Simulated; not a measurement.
# Au3Pr, r2SCAN: a self-consistent calculation at fixed positions

Program: an electronic-structure code (development build), plane waves with its own PAW datasets. The cell is a known structure type with other elements put in, then strained and with its atoms displaced. It was generated, and needn't be a real material.

## Input

Lengths are in Å, energies in eV and positions fractional. Keys for the starting density, mixing and convergence are left out.

```yaml
crystal:
  lattice:
    - [4.320376, -0.006294, -0.072161]
    - [-0.006294, 4.412352, 0.06776]
    - [-0.070394, 0.066101, 4.211423]
  atoms:
    - { symbol: Au, position: [0.035898, 0.470083, 0.497964] }
    - { symbol: Au, position: [0.487549, 0.984464, 0.529495] }
    - { symbol: Au, position: [0.505701, 0.509301, 0.967286] }
    - { symbol: Pr, position: [0.044272, 0.997043, 0.942898] }
kpoints:
  mp_grid: { grid: [4, 4, 4], shift: [0.5, 0.5, 0.0] }
magnetization:
  spin_polarized: true
scf:
  occupations: { method: fermi_dirac, width: 0.0358 }
hamiltonian:
  pseudopotentials: { kind: paw }
  xc: r2scan
basis:
  ecutwfc: 500
```

## Result

- Free energy: -46440.2118 eV per cell, -11610.0529 eV per atom (its zero depends on the PAW datasets)
- Energy extrapolated to zero smearing: -46440.2020 eV per cell
- Valence electrons: 70
- k-points at the start of the run: 32
- Spin: collinear
- Total spin moment of the cell: about 2.2 μB

Electrons near each atom are the smooth valence density's integral over a sphere (radii in Å: Au 1.40, Pr 1.40). The spheres may overlap, only waves up to 11 Å⁻¹ are summed, and the values aren't ionic charges. The spin moments are the program's own, from other spheres that don't overlap.

| Atom | Electrons | Spin moment, μB |
|---|---|---|
| Au 1 | 17.97 | -0.01 |
| Au 2 | 18.03 | -0.01 |
| Au 3 | 17.96 | -0.01 |
| Pr 4 | 10.63 | 2.07 |

Long-wave Fourier components of the smooth valence density, as its integral over the cell times exp(-iG·r), in electrons:

| h k l | d, Å | Re | Im |
|---|---|---|---|
| 0 1 0 | 4.411 | -6.44 | -0.33 |
| 1 0 0 | 4.319 | -7.29 | -6.27 |
| 0 0 1 | 4.208 | -7.18 | 8.43 |
| 0 1 1 | 3.093 | -6.65 | 3.94 |
| 1 -1 0 | 3.089 | -5.41 | 3.61 |
| 1 1 0 | 3.083 | -6.22 | -4.36 |
| 1 0 -1 | 3.065 | -7.04 | 5.30 |
| 0 1 -1 | 2.999 | -5.70 | -0.07 |
| 1 0 1 | 2.965 | -5.71 | -0.30 |
| 1 -1 -1 | 2.546 | 32.0 | -6.85 |
| 1 1 -1 | 2.489 | 31.3 | -2.26 |
| 1 1 1 | 2.484 | 33.0 | 1.15 |
| 1 -1 1 | 2.438 | 31.0 | -3.22 |
| 0 2 0 | 2.205 | 27.1 | 3.77 |

This state isn't known to be the ground state. An open f shell has many self-consistent states, and a run often ends in a higher one.
